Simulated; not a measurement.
# Ni4Nb4P8, a composed functional: a self-consistent calculation at fixed positions

Program: an electronic-structure code (development build), plane waves with its own PAW datasets. The cell is strained, with displaced atoms. It was generated, and needn't be a real material.

## Input

Lengths are in Å, energies in eV and positions fractional. Keys for the starting density, mixing and convergence are left out.

```yaml
crystal:
  lattice:
    - [5.37846, -0.027208, -0.038594]
    - [-0.016822, 3.326453, 0.027065]
    - [-0.086681, 0.098318, 12.313147]
  atoms:
    - { symbol: Ni, position: [0.011348, 0.209586, 0.41131] }
    - { symbol: Ni, position: [0.516264, 0.622343, 0.927767] }
    - { symbol: Ni, position: [0.521877, 0.248484, 0.102087] }
    - { symbol: Ni, position: [0.950954, 0.74488, 0.584116] }
    - { symbol: Nb, position: [0.039513, 0.156867, 0.14869] }
    - { symbol: Nb, position: [0.460508, 0.798751, 0.684244] }
    - { symbol: Nb, position: [0.466553, 0.209789, 0.351089] }
    - { symbol: Nb, position: [0.987421, 0.784494, 0.843149] }
    - { symbol: P, position: [0.173933, 0.297679, 0.941595] }
    - { symbol: P, position: [0.282002, 0.773706, 0.438588] }
    - { symbol: P, position: [0.69179, 0.228347, 0.547721] }
    - { symbol: P, position: [0.777211, 0.736247, 0.058251] }
    - { symbol: P, position: [0.150726, 0.233201, 0.696903] }
    - { symbol: P, position: [0.382573, 0.852488, 0.199305] }
    - { symbol: P, position: [0.617987, 0.28105, 0.818965] }
    - { symbol: P, position: [0.890446, 0.862908, 0.306905] }
kpoints:
  mp_grid: { grid: [4, 5, 2], shift: [0.5, 0.5, 0.5] }
magnetization:
  spin_polarized: false
scf:
  occupations: { method: gaussian, width: 0.124 }
  lower_state_search: "off"
hamiltonian:
  pseudopotentials: { kind: paw }
  xc: { exchange: r2scan, correlation: pbesol }
basis:
  ecutwfc: 500
```

## Result

- Free energy: -47777.1961 eV per cell, -2986.0748 eV per atom (its zero depends on the PAW datasets)
- Energy extrapolated to zero smearing: -47777.1747 eV per cell
- Valence electrons: 164
- k-points at the start of the run: 20
- Spin: not polarised

Electrons near each atom are the smooth valence density's integral over a sphere (radii in Å: Ni 1.38, Nb 1.40, P 1.39). The spheres may overlap, only waves up to 11 Å⁻¹ are summed, and the values aren't ionic charges.

| Atom | Electrons |
|---|---|
| Ni 1 | 18.70 |
| Ni 2 | 18.69 |
| Ni 3 | 18.57 |
| Ni 4 | 18.07 |
| Nb 5 | 11.89 |
| Nb 6 | 11.70 |
| Nb 7 | 12.05 |
| Nb 8 | 11.74 |
| P 9 | 5.29 |
| P 10 | 5.68 |
| P 11 | 4.93 |
| P 12 | 5.33 |
| P 13 | 5.21 |
| P 14 | 5.85 |
| P 15 | 5.70 |
| P 16 | 5.59 |

Long-wave Fourier components of the smooth valence density, as its integral over the cell times exp(-iG·r), in electrons:

| h k l | d, Å | Re | Im |
|---|---|---|---|
| 0 0 1 | 12.311 | 1.87 | -2.05 |
| 0 0 2 | 6.155 | 12.6 | 0.95 |
| 1 0 0 | 5.378 | -0.59 | 0.76 |
| 1 0 -1 | 4.954 | -28.5 | 0.89 |
| 1 0 1 | 4.903 | -36.7 | 3.03 |
| 0 0 3 | 4.104 | -1.22 | -6.23 |
| 1 0 -2 | 4.079 | -2.28 | 4.74 |
| 1 0 2 | 4.022 | 7.94 | 9.17 |
| 0 1 0 | 3.326 | 5.68 | -3.89 |
| 1 0 -3 | 3.285 | -10.7 | -5.89 |
| 1 0 3 | 3.240 | -24.5 | -0.63 |
| 0 1 1 | 3.224 | -52.4 | -12.5 |
| 0 1 -1 | 3.198 | 28.2 | 9.57 |
| 0 0 4 | 3.078 | -45.6 | 7.06 |

This state isn't known to be the ground state.
